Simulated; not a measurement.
# EuPb3B, PBE: a self-consistent calculation at fixed positions

Program: an electronic-structure code (development build), plane waves with its own PAW datasets. The cell is a known structure type with other elements put in, at an estimated volume. It was generated, and needn't be a real material.

## Input

Lengths are in Å, energies in eV and positions fractional. Keys for the starting density, mixing and convergence are left out.

```yaml
crystal:
  lattice:
    - [4.992798, 0.0, 0.0]
    - [0.0, 4.992798, 0.0]
    - [0.0, 0.0, 4.992798]
  atoms:
    - { symbol: Eu, position: [0.0, 0.0, 0.0] }
    - { symbol: Pb, position: [0.0, 0.5, 0.5] }
    - { symbol: Pb, position: [0.5, 0.0, 0.5] }
    - { symbol: Pb, position: [0.5, 0.5, 0.0] }
    - { symbol: B, position: [0.5, 0.5, 0.5] }
kpoints:
  mp_grid: { grid: [4, 4, 4], shift: [0.5, 0.5, 0.5] }
magnetization:
  spin_polarized: false
scf:
  occupations: { method: fermi_dirac, width: 0.0273 }
  lower_state_search: "off"
hamiltonian:
  pseudopotentials: { kind: paw }
  xc: pbe
basis:
  ecutwfc: 420
```

## Result

- Free energy: -44632.4486 eV per cell, -8926.4897 eV per atom (its zero depends on the PAW datasets)
- Energy extrapolated to zero smearing: -44632.4030 eV per cell
- Valence electrons: 62
- k-points at the start of the run: 4
- Spin: not polarised

Electrons near each atom are the smooth valence density's integral over a sphere (radii in Å: Eu 1.40, Pb 1.40, B 1.15). The spheres may overlap, only waves up to 11 Å⁻¹ are summed, and the values aren't ionic charges.

| Atom | Electrons |
|---|---|
| Eu 1 | 14.74 |
| Pb 2 | 12.11 |
| Pb 3 | 12.11 |
| Pb 4 | 12.11 |
| B 5 | 2.55 |

Long-wave Fourier components of the smooth valence density, as its integral over the cell times exp(-iG·r), in electrons:

| h k l | d, Å | Re | Im |
|---|---|---|---|
| 0 0 1 | 4.993 | 0.25 | 0.00 |
| 0 1 0 | 4.993 | 0.25 | 0.00 |
| 1 0 0 | 4.993 | 0.25 | 0.00 |
| 0 1 1 | 3.530 | 3.88 | 0.00 |
| 0 1 -1 | 3.530 | 3.88 | 0.00 |
| 1 0 1 | 3.530 | 3.88 | 0.00 |
| 1 0 -1 | 3.530 | 3.88 | 0.00 |
| 1 1 0 | 3.530 | 3.88 | 0.00 |
| 1 -1 0 | 3.530 | 3.88 | 0.00 |
| 1 1 1 | 2.883 | 29.5 | 0.00 |
| 1 1 -1 | 2.883 | 29.5 | 0.00 |
| 1 -1 1 | 2.883 | 29.5 | 0.00 |
| 1 -1 -1 | 2.883 | 29.5 | 0.00 |
| 0 0 2 | 2.496 | 27.0 | 0.00 |

A later search on this cell and these settings reached a state 16 meV per atom lower, so the state above isn't the ground state.
